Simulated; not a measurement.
# Cu2Si2Sr, a composed functional: a self-consistent calculation at fixed positions

Program: an electronic-structure code (development build), plane waves with its own PAW datasets. The cell is a crystal's, with a point defect. It was generated, and needn't be a real material.

## Input

Lengths are in Å, energies in eV and positions fractional. Keys for the starting density, mixing and convergence are left out.

```yaml
crystal:
  lattice:
    - [0.004598, 4.132334, 0.000892]
    - [4.135827, 0.004598, -0.00107]
    - [2.071486, 2.067404, -4.925842]
  atoms:
    - { symbol: Cu, position: [0.766179, 0.225442, 0.50515] }
    - { symbol: Si, position: [0.202413, 0.716915, 0.511209] }
    - { symbol: Si, position: [0.356851, 0.376761, 0.25264] }
    - { symbol: Cu, position: [0.633825, 0.630737, 0.749734] }
    - { symbol: Sr, position: [0.968961, 0.989192, 0.998369] }
kpoints:
  mp_grid: { grid: [5, 5, 4], shift: [0.0, 0.5, 0.5] }
magnetization:
  spin_polarized: false
scf:
  occupations: { method: fermi_dirac }
  lower_state_search: "off"
hamiltonian:
  pseudopotentials: { kind: paw }
  xc: { exchange: r2scan, correlation: pbe }
basis:
  ecutwfc: 500
```

## Result

- Free energy: -18094.8884 eV per cell, -3618.9777 eV per atom (its zero depends on the PAW datasets)
- Energy extrapolated to zero smearing: -18094.8504 eV per cell
- Valence electrons: 56
- k-points at the start of the run: 50
- Spin: not polarised

Electrons near each atom are the smooth valence density's integral over a sphere (radii in Å: Cu 1.40, Si 1.40, Sr 1.40). The spheres may overlap, only waves up to 11 Å⁻¹ are summed, and the values aren't ionic charges.

| Atom | Electrons |
|---|---|
| Cu 1 | 18.78 |
| Si 2 | 3.59 |
| Si 3 | 3.61 |
| Cu 4 | 18.91 |
| Sr 5 | 8.16 |

Long-wave Fourier components of the smooth valence density, as its integral over the cell times exp(-iG·r), in electrons:

| h k l | d, Å | Re | Im |
|---|---|---|---|
| 0 0 1 | 4.926 | -12.4 | 15.4 |
| 0 1 1 | 3.814 | -8.79 | 4.95 |
| 0 1 0 | 3.813 | -4.28 | -3.17 |
| 1 0 0 | 3.811 | -3.81 | 25.8 |
| 1 0 1 | 3.810 | -10.1 | -22.4 |
| 1 1 1 | 2.926 | 4.29 | -0.76 |
| 1 -1 0 | 2.920 | 4.82 | 4.00 |
| 0 1 2 | 2.572 | 14.6 | -21.9 |
| 1 0 -1 | 2.571 | 13.1 | -3.65 |
| 0 1 -1 | 2.571 | 11.8 | 21.6 |
| 1 0 2 | 2.570 | 15.4 | 3.94 |
| 1 1 2 | 2.516 | 18.5 | 13.7 |
| 1 1 0 | 2.516 | 16.0 | -10.8 |
| 1 -1 -1 | 2.513 | 16.7 | -15.2 |

This state isn't known to be the ground state.
